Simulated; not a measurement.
# Ag2Al2O4, PBE0: a self-consistent calculation at fixed positions

Program: an electronic-structure code (development build), plane waves with its own PAW datasets. The cell matches entry 1509222 of the Crystallography Open Database, at 0.991 times its volume per atom.

## Input

Lengths are in Å, energies in eV and positions fractional. Keys for the starting density, mixing and convergence are left out.

```yaml
crystal:
  lattice:
    - [2.85477, 0.0, 0.0]
    - [-1.427385, 2.472306, 0.0]
    - [0.0, 0.0, 11.21679]
  atoms:
    - { symbol: Ag, position: [0.3333, 0.6667, 0.25] }
    - { symbol: Ag, position: [0.6666, 0.3333, 0.75] }
    - { symbol: Al, position: [0.0, 0.0, 0.0] }
    - { symbol: Al, position: [0.0, 0.0, 0.5] }
    - { symbol: O, position: [0.3333, 0.6667, 0.0765] }
    - { symbol: O, position: [0.6666, 0.3333, 0.5765] }
    - { symbol: O, position: [0.3333, 0.6667, 0.4235] }
    - { symbol: O, position: [0.6667, 0.3334, 0.9235] }
kpoints:
  mp_grid: { grid: [5, 5, 1], shift: [0, 0, 0] }
magnetization:
  spin_polarized: false
scf:
  occupations: { method: fermi_dirac }
hamiltonian:
  pseudopotentials: { kind: paw }
  xc: pbe0
basis:
  ecutwfc: 420
```

## Result

The hybrid ran on the mesh above. Its free energy and density were then corrected to a 7×7×2 mesh, by adding the change that a PBE run showed between the two meshes.

- Free energy: -18536.4358 eV per cell, -2317.0545 eV per atom (its zero depends on the PAW datasets)
- Valence electrons: 68
- k-points at the start of the run: 13
- Spin: not polarised

Electrons near each atom are the smooth valence density's integral over a sphere (radii in Å: Ag 1.40, Al 1.40, O 0.95). The spheres may overlap, only waves up to 11 Å⁻¹ are summed, and the values aren't ionic charges.

| Atom | Electrons |
|---|---|
| Ag 1 | 18.60 |
| Ag 2 | 18.60 |
| Al 3 | 4.51 |
| Al 4 | 4.50 |
| O 5 | 5.99 |
| O 6 | 5.99 |
| O 7 | 5.99 |
| O 8 | 5.99 |

Long-wave Fourier components of the smooth valence density, as the integral over the cell of the density times exp(-iG·r), in electrons:

| h k l | d, Å | Re | Im |
|---|---|---|---|
| 0 0 2 | 5.608 | -16.9 | 0.00 |
| 0 0 4 | 2.804 | 19.1 | 0.00 |
| 0 1 0 | 2.472 | -18.3 | 0.00 |
| 1 0 0 | 2.472 | -18.3 | 0.00 |
| 1 -1 0 | 2.472 | -18.3 | -0.01 |
| 0 1 1 | 2.414 | 24.3 | 0.00 |
| 0 1 -1 | 2.414 | -24.2 | 0.00 |
| 1 0 1 | 2.414 | -24.2 | -0.01 |
| 1 0 -1 | 2.414 | 24.3 | 0.01 |
| 1 -1 1 | 2.414 | 24.3 | 0.01 |
| 1 -1 -1 | 2.414 | -24.3 | -0.01 |
| 0 1 2 | 2.262 | 5.68 | 0.00 |
| 0 1 -2 | 2.262 | 5.68 | 0.00 |
| 1 0 2 | 2.262 | 5.68 | 0.00 |

This state isn't known to be the ground state.
